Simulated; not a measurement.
# Sn8O16, PBE +U: a self-consistent calculation at fixed positions

Program: an electronic-structure code (development build), plane waves with its own PAW datasets. The cell is a crystal's, with a point defect. It was generated, and needn't be a real material.

## Input

Lengths are in Å, energies in eV and positions fractional. Keys for the starting density, mixing and convergence are left out.

```yaml
crystal:
  lattice:
    - [4.80310081, 4.80310081, 0.0]
    - [-4.80310081, 4.80310081, 0.0]
    - [0.0, 0.0, 6.34009306]
  atoms:
    - { symbol: Sn, position: [0.0, 0.011684152, 0.014903255] }
    - { symbol: Sn, position: [0.0, 0.011684152, 0.485096745] }
    - { symbol: Sn, position: [0.5, 0.5, 0.0] }
    - { symbol: Sn, position: [0.5, 0.5, 0.5] }
    - { symbol: Sn, position: [0.5, 0.0, 0.25] }
    - { symbol: Sn, position: [0.5, 0.0, 0.75] }
    - { symbol: Sn, position: [0.0, 0.5, 0.25] }
    - { symbol: Sn, position: [0.0, 0.481833574, 0.75] }
    - { symbol: O, position: [0.304, 0.0, 0.0] }
    - { symbol: O, position: [0.304, 0.0, 0.5] }
    - { symbol: O, position: [0.804, 0.5, 0.0] }
    - { symbol: O, position: [0.804, 0.5, 0.5] }
    - { symbol: O, position: [0.696, 0.0, 0.0] }
    - { symbol: O, position: [0.696, 0.0, 0.5] }
    - { symbol: O, position: [0.196, 0.5, 0.0] }
    - { symbol: O, position: [0.196, 0.5, 0.5] }
    - { symbol: O, position: [0.5, 0.696, 0.25] }
    - { symbol: O, position: [0.5, 0.696, 0.75] }
    - { symbol: O, position: [0.0, 0.196, 0.25] }
    - { symbol: O, position: [0.0, 0.196, 0.75] }
    - { symbol: O, position: [0.5, 0.304, 0.25] }
    - { symbol: O, position: [0.5, 0.304, 0.75] }
    - { symbol: O, position: [0.0, 0.804, 0.25] }
    - { symbol: O, position: [0.0, 0.804, 0.75], spin: 1.0 }
kpoints:
  mp_grid: { grid: [3, 3, 3], shift: [0.5, 0.5, 0.0] }
magnetization:
  spin_polarized: true
scf:
  occupations: { method: gaussian, width: 0.0412 }
hamiltonian:
  pseudopotentials: { kind: paw }
  xc: pbe
  hubbard:
    projectors: all-electron-ortho-atomic
    sites: [{ species: O, l: p, u_eff: 6.67 }]
basis:
  ecutwfc: 420
total_charge: 1
```

## Result

- Free energy: -57241.7476 eV per cell, -2385.0728 eV per atom (its zero depends on the PAW datasets)
- Energy extrapolated to zero smearing: -57241.7476 eV per cell
- Valence electrons: 207
- k-points at the start of the run: 8
- Spin: collinear

Electrons near each atom are the smooth valence density's integral over a sphere (radii in Å: Sn 1.40, O 0.95). The spheres may overlap, only waves up to 11 Å⁻¹ are summed, and the values aren't ionic charges. The spin moments are the program's own, from other spheres that don't overlap.

| Atom | Electrons | Spin moment, μB |
|---|---|---|
| Sn 1 | 12.59 | 0.00 |
| Sn 2 | 12.59 | 0.00 |
| Sn 3 | 12.53 | 0.00 |
| Sn 4 | 12.53 | 0.00 |
| Sn 5 | 12.53 | 0.00 |
| Sn 6 | 12.53 | 0.00 |
| Sn 7 | 12.52 | 0.00 |
| Sn 8 | 12.60 | 0.00 |
| O 9 | 5.83 | 0.01 |
| O 10 | 5.83 | 0.01 |
| O 11 | 5.83 | 0.00 |
| O 12 | 5.83 | 0.00 |
| O 13 | 5.83 | 0.01 |
| O 14 | 5.83 | 0.01 |
| O 15 | 5.83 | 0.00 |
| O 16 | 5.83 | 0.00 |
| O 17 | 5.83 | 0.00 |
| O 18 | 5.84 | 0.00 |
| O 19 | 5.94 | 0.00 |
| O 20 | 5.87 | 0.00 |
| O 21 | 5.84 | 0.00 |
| O 22 | 5.84 | 0.00 |
| O 23 | 5.84 | 0.00 |
| O 24 | 5.50 | 0.86 |

Long-wave Fourier components of the smooth valence density, as its integral over the cell times exp(-iG·r), in electrons:

| h k l | d, Å | Re | Im |
|---|---|---|---|
| 0 1 0 | 6.793 | -0.12 | -3.28 |
| 1 0 0 | 6.793 | -0.32 | 0.00 |
| 0 0 1 | 6.340 | 0.00 | -2.43 |
| 1 1 0 | 4.803 | -0.09 | -2.96 |
| 1 -1 0 | 4.803 | -0.09 | 2.96 |
| 0 1 1 | 4.635 | 1.37 | -1.98 |
| 0 1 -1 | 4.635 | -1.37 | 1.98 |
| 1 0 1 | 4.635 | 0.00 | -2.21 |
| 1 0 -1 | 4.635 | 0.00 | 2.21 |
| 1 1 1 | 3.829 | 1.22 | -1.80 |
| 1 1 -1 | 3.829 | -1.22 | 1.80 |
| 1 -1 1 | 3.829 | -1.22 | -1.80 |
| 1 -1 -1 | 3.829 | 1.22 | 1.80 |
| 0 2 0 | 3.396 | 78.2 | -0.80 |

This state isn't known to be the ground state.
